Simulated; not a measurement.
# MoF3K, BLYP: a self-consistent calculation at fixed positions

Program: an electronic-structure code (development build), plane waves with its own PAW datasets. The cell is a known structure type with other elements put in, at an estimated volume. It was generated, and needn't be a real material.

## Input

Lengths are in Å, energies in eV and positions fractional. Keys for the starting density, mixing and convergence are left out.

```yaml
crystal:
  lattice:
    - [4.149428, 0.0, 0.0]
    - [0.0, 4.149428, 0.0]
    - [0.0, 0.0, 4.149428]
  atoms:
    - { symbol: Mo, position: [0.5, 0.5, 0.5] }
    - { symbol: F, position: [0.5, 0.5, 0.0] }
    - { symbol: F, position: [0.0, 0.5, 0.5] }
    - { symbol: F, position: [0.5, 0.0, 0.5] }
    - { symbol: K, position: [0.0, 0.0, 0.0] }
kpoints:
  mp_grid: { grid: [4, 4, 4], shift: [0.5, 0.5, 0.5] }
magnetization:
  spin_polarized: false
scf:
  occupations: { method: fermi_dirac }
  lower_state_search: "off"
hamiltonian:
  pseudopotentials: { kind: paw }
  xc: blyp
basis:
  ecutwfc: 420
```

## Result

- Free energy: -8946.2306 eV per cell, -1789.2461 eV per atom (its zero depends on the PAW datasets)
- Energy extrapolated to zero smearing: -8946.1553 eV per cell
- Valence electrons: 44
- k-points at the start of the run: 4
- Spin: not polarised

Electrons near each atom are the smooth valence density's integral over a sphere (radii in Å: Mo 1.40, F 0.96, K 1.40). The spheres may overlap, only waves up to 11 Å⁻¹ are summed, and the values aren't ionic charges.

| Atom | Electrons |
|---|---|
| Mo 1 | 12.95 |
| F 2 | 6.77 |
| F 3 | 6.77 |
| F 4 | 6.77 |
| K 5 | 7.84 |

Long-wave Fourier components of the smooth valence density, as its integral over the cell times exp(-iG·r), in electrons:

| h k l | d, Å | Re | Im |
|---|---|---|---|
| 0 0 1 | 4.149 | -9.86 | 0.00 |
| 0 1 0 | 4.149 | -9.86 | 0.00 |
| 1 0 0 | 4.149 | -9.86 | 0.00 |
| 0 1 1 | 2.934 | 7.14 | 0.00 |
| 0 1 -1 | 2.934 | 7.14 | 0.00 |
| 1 0 1 | 2.934 | 7.14 | 0.00 |
| 1 0 -1 | 2.934 | 7.14 | 0.00 |
| 1 1 0 | 2.934 | 7.14 | 0.00 |
| 1 -1 0 | 2.934 | 7.14 | 0.00 |
| 1 1 1 | 2.396 | 12.1 | 0.00 |
| 1 1 -1 | 2.396 | 12.1 | 0.00 |
| 1 -1 1 | 2.396 | 12.1 | 0.00 |
| 1 -1 -1 | 2.396 | 12.1 | 0.00 |
| 0 0 2 | 2.075 | 20.3 | 0.00 |

This state isn't known to be the ground state.
